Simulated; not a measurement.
# F2O2KPd, PBE with spin-orbit coupling: a self-consistent calculation at fixed positions

Program: an electronic-structure code (development build), plane waves with its own PAW datasets. The cell is a crystal's, with a point defect. It was generated, and needn't be a real material.

## Input

Lengths are in Å, energies in eV and positions fractional. Keys for the starting density, mixing and convergence are left out.

```yaml
crystal:
  lattice:
    - [1.28908, -3.706944, 0.097809]
    - [-0.109857, 2.103627, -3.398855]
    - [5.14904, 3.634321, 0.064887]
  atoms:
    - { symbol: F, position: [0.308851, 0.628703, 0.075366] }
    - { symbol: F, position: [0.655767, 0.37671, 0.930219] }
    - { symbol: O, position: [0.106051, 0.87097, 0.315802] }
    - { symbol: O, position: [0.896164, 0.093166, 0.727658] }
    - { symbol: K, position: [0.547429, 0.553882, 0.507507] }
    - { symbol: Pd, position: [0.026014, 0.046433, 0.996958], spin: 1, spin_axis: [0.81695, 0.57662, 0.01029] }
kpoints:
  mp_grid: { grid: [6, 5, 3], shift: [0.0, 0.0, 0.0] }
magnetization:
  noncollinear: true
  spin_orbit: true
scf:
  occupations: { method: fermi_dirac, width: 0.0935 }
hamiltonian:
  pseudopotentials: { kind: paw_fr }
  xc: pbe
total_charge: -1
basis:
  ecutwfc: 420
```

## Result

- Free energy: -11250.7896 eV per cell, -1875.1316 eV per atom (its zero depends on the PAW datasets)
- Energy extrapolated to zero smearing: -11250.7642 eV per cell
- Valence electrons: 54
- k-points at the start of the run: 90
- Spin: spinor wavefunctions
- Total spin moment of the cell: about (0.7, 0.5, -1.7) μB

Electrons near each atom are the smooth valence density's integral over a sphere (radii in Å: F 0.96, O 0.95, K 1.40, Pd 1.40). The spheres may overlap, only waves up to 11 Å⁻¹ are summed, and the values aren't ionic charges. The spin moments are the program's own, under a smooth weight round each atom that overlaps its neighbours', so an atom can show some of a neighbour's spin and they needn't add up to the total.

| Atom | Electrons | Spin moment (x, y, z), μB |
|---|---|---|
| F 1 | 6.74 | 0.03, 0.02, -0.07 |
| F 2 | 6.74 | 0.02, 0.01, -0.04 |
| O 3 | 5.61 | 0.18, 0.13, -0.47 |
| O 4 | 5.89 | 0.22, 0.15, -0.54 |
| K 5 | 8.05 | 0.01, 0.01, -0.03 |
| Pd 6 | 18.28 | 0.28, 0.20, -0.70 |

Long-wave Fourier components of the smooth valence density, as its integral over the cell times exp(-iG·r), in electrons:

| h k l | d, Å | Re | Im |
|---|---|---|---|
| 0 0 1 | 5.985 | 17.1 | 0.78 |
| 1 -1 -1 | 3.360 | 7.18 | -0.14 |
| 0 1 0 | 3.357 | 5.67 | -0.71 |
| 1 0 0 | 3.292 | 8.93 | -1.04 |
| 1 -1 0 | 3.287 | 16.1 | 1.03 |
| 0 1 1 | 3.144 | 16.5 | -5.18 |
| 1 0 -1 | 3.105 | 19.7 | -2.93 |
| 0 0 2 | 2.992 | 15.9 | 1.80 |
| 0 1 -1 | 2.752 | -2.06 | -6.33 |
| 1 0 1 | 2.705 | -0.29 | -2.89 |
| 1 -1 -2 | 2.668 | -0.42 | -0.88 |
| 1 -1 1 | 2.562 | -0.66 | 3.71 |
| 0 1 2 | 2.429 | -0.56 | 0.47 |
| 1 0 -2 | 2.418 | 1.99 | -2.51 |

This state isn't known to be the ground state.
